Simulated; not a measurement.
# NiO2H2, a composed functional: a self-consistent calculation at fixed positions

Program: an electronic-structure code (development build), plane waves with its own PAW datasets. The cell is strained, with displaced atoms. It was generated, and needn't be a real material.

## Input

Lengths are in Å, energies in eV and positions fractional. Keys for the starting density, mixing and convergence are left out.

```yaml
crystal:
  lattice:
    - [3.15341, 0.08148, -0.051954]
    - [-1.506142, 2.744286, 0.061069]
    - [-0.076531, 0.059691, 4.846956]
  atoms:
    - { symbol: Ni, position: [0.991506, 0.9949, 0.995212], spin: 2.0 }
    - { symbol: O, position: [0.337085, 0.676574, 0.21924] }
    - { symbol: O, position: [0.684963, 0.359645, 0.795871] }
    - { symbol: H, position: [0.33649, 0.676461, 0.462827] }
    - { symbol: H, position: [0.687745, 0.32933, 0.547755] }
kpoints:
  mp_grid: { grid: [6, 6, 4], shift: [0, 0, 0] }
magnetization:
  spin_polarized: true
scf:
  occupations: { method: fermi_dirac }
hamiltonian:
  pseudopotentials: { kind: paw }
  xc:
    exchange: pbe
    correlation: pbe
    exx: { coeff: 0.177, omega: 0.251 }
basis:
  ecutwfc: 420
```

## Result

- Free energy: -7003.3347 eV per cell, -1400.6669 eV per atom (its zero depends on the PAW datasets)
- Energy extrapolated to zero smearing: -7003.3347 eV per cell
- Valence electrons: 32
- k-points at the start of the run: 76
- Spin: collinear
- Total spin moment of the cell: about 2.0 μB

Electrons near each atom are the smooth valence density's integral over a sphere (radii in Å: Ni 1.38, O 0.95, H 0.66). The spheres may overlap, only waves up to 11 Å⁻¹ are summed, and the values aren't ionic charges. The spin moments are the program's own, from other spheres that don't overlap.

| Atom | Electrons | Spin moment, μB |
|---|---|---|
| Ni 1 | 17.48 | 1.68 |
| O 2 | 5.69 | 0.08 |
| O 3 | 5.70 | 0.09 |
| H 4 | 0.66 | 0.00 |
| H 5 | 0.62 | 0.00 |

Long-wave Fourier components of the smooth valence density, as its integral over the cell times exp(-iG·r), in electrons:

| h k l | d, Å | Re | Im |
|---|---|---|---|
| 0 0 1 | 4.844 | 17.0 | 0.38 |
| 1 0 0 | 2.803 | 8.68 | 0.99 |
| 0 1 0 | 2.782 | 7.97 | 0.95 |
| 1 -1 0 | 2.682 | 8.16 | 0.12 |
| 1 0 -1 | 2.444 | 18.3 | 0.14 |
| 0 1 1 | 2.440 | 17.7 | -0.12 |
| 0 0 2 | 2.422 | 5.84 | 1.33 |
| 1 0 1 | 2.409 | 4.84 | 1.85 |
| 1 -1 -1 | 2.388 | 5.05 | -0.77 |
| 0 1 -1 | 2.385 | 5.08 | 0.48 |
| 1 -1 1 | 2.306 | 17.4 | 0.53 |
| 0 1 2 | 1.851 | 13.8 | 0.00 |
| 1 0 -2 | 1.848 | 13.7 | 0.04 |
| 1 -1 -2 | 1.835 | 9.98 | -0.35 |

This state isn't known to be the ground state.
